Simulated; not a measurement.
# Cs2HfKF6, r2SCAN: a self-consistent calculation at fixed positions

Program: an electronic-structure code (development build), plane waves with its own PAW datasets. The cell is a known structure type with other elements put in, then strained and with its atoms displaced. It was generated, and needn't be a real material.

## Input

Lengths are in Å, energies in eV and positions fractional. Keys for the starting density, mixing and convergence are left out.

```yaml
crystal:
  lattice:
    - [0.017924, 4.620966, 4.614111]
    - [4.586079, 0.021604, 4.610431]
    - [4.56515, 4.596357, 0.042533]
  atoms:
    - { symbol: Cs, position: [0.248254, 0.248305, 0.256872] }
    - { symbol: Cs, position: [0.731406, 0.753856, 0.762059] }
    - { symbol: Hf, position: [0.015727, 0.01743, 0.994451] }
    - { symbol: K, position: [0.477402, 0.518846, 0.497689] }
    - { symbol: F, position: [0.775809, 0.213009, 0.210994] }
    - { symbol: F, position: [0.231419, 0.776621, 0.205803] }
    - { symbol: F, position: [0.221197, 0.760022, 0.796433] }
    - { symbol: F, position: [0.794562, 0.169703, 0.813625] }
    - { symbol: F, position: [0.233381, 0.177362, 0.758015] }
    - { symbol: F, position: [0.786225, 0.785385, 0.203609] }
kpoints:
  mp_grid: { grid: [4, 4, 4], shift: [0.0, 0.0, 0.0] }
magnetization:
  spin_polarized: false
scf:
  occupations: { method: fermi_dirac }
  lower_state_search: "off"
hamiltonian:
  pseudopotentials: { kind: paw }
  xc: r2scan
basis:
  ecutwfc: 500
```

## Result

- Free energy: -33519.1508 eV per cell, -3351.9151 eV per atom (its zero depends on the PAW datasets)
- Energy extrapolated to zero smearing: -33519.0852 eV per cell
- Valence electrons: 95
- k-points at the start of the run: 36
- Spin: not polarised

Electrons near each atom are the smooth valence density's integral over a sphere (radii in Å: Cs 1.40, Hf 1.40, K 1.40, F 0.96). The spheres may overlap, only waves up to 11 Å⁻¹ are summed, and the values aren't ionic charges.

| Atom | Electrons |
|---|---|
| Cs 1 | 6.70 |
| Cs 2 | 6.70 |
| Hf 3 | 25.32 |
| K 4 | 7.88 |
| F 5 | 6.82 |
| F 6 | 6.80 |
| F 7 | 6.76 |
| F 8 | 6.83 |
| F 9 | 6.92 |
| F 10 | 6.75 |

Long-wave Fourier components of the smooth valence density, as its integral over the cell times exp(-iG·r), in electrons:

| h k l | d, Å | Re | Im |
|---|---|---|---|
| 1 1 1 | 5.326 | 24.9 | -2.94 |
| 1 0 0 | 5.298 | 21.3 | -3.53 |
| 0 1 0 | 5.293 | 25.6 | -0.09 |
| 0 0 1 | 5.261 | 25.3 | 0.53 |
| 1 0 1 | 4.598 | 31.7 | 1.78 |
| 1 1 0 | 4.591 | 30.8 | -3.12 |
| 0 1 1 | 4.566 | 30.3 | 2.04 |
| 2 1 1 | 3.265 | 20.7 | -3.13 |
| 1 2 1 | 3.251 | 21.8 | -7.57 |
| 1 -1 0 | 3.241 | 20.9 | 3.35 |
| 1 1 2 | 3.239 | 21.2 | 0.52 |
| 0 1 -1 | 3.232 | 22.8 | -3.72 |
| 1 0 -1 | 3.224 | 20.5 | 0.48 |
| 2 2 1 | 2.781 | 5.63 | -7.82 |

This state isn't known to be the ground state.
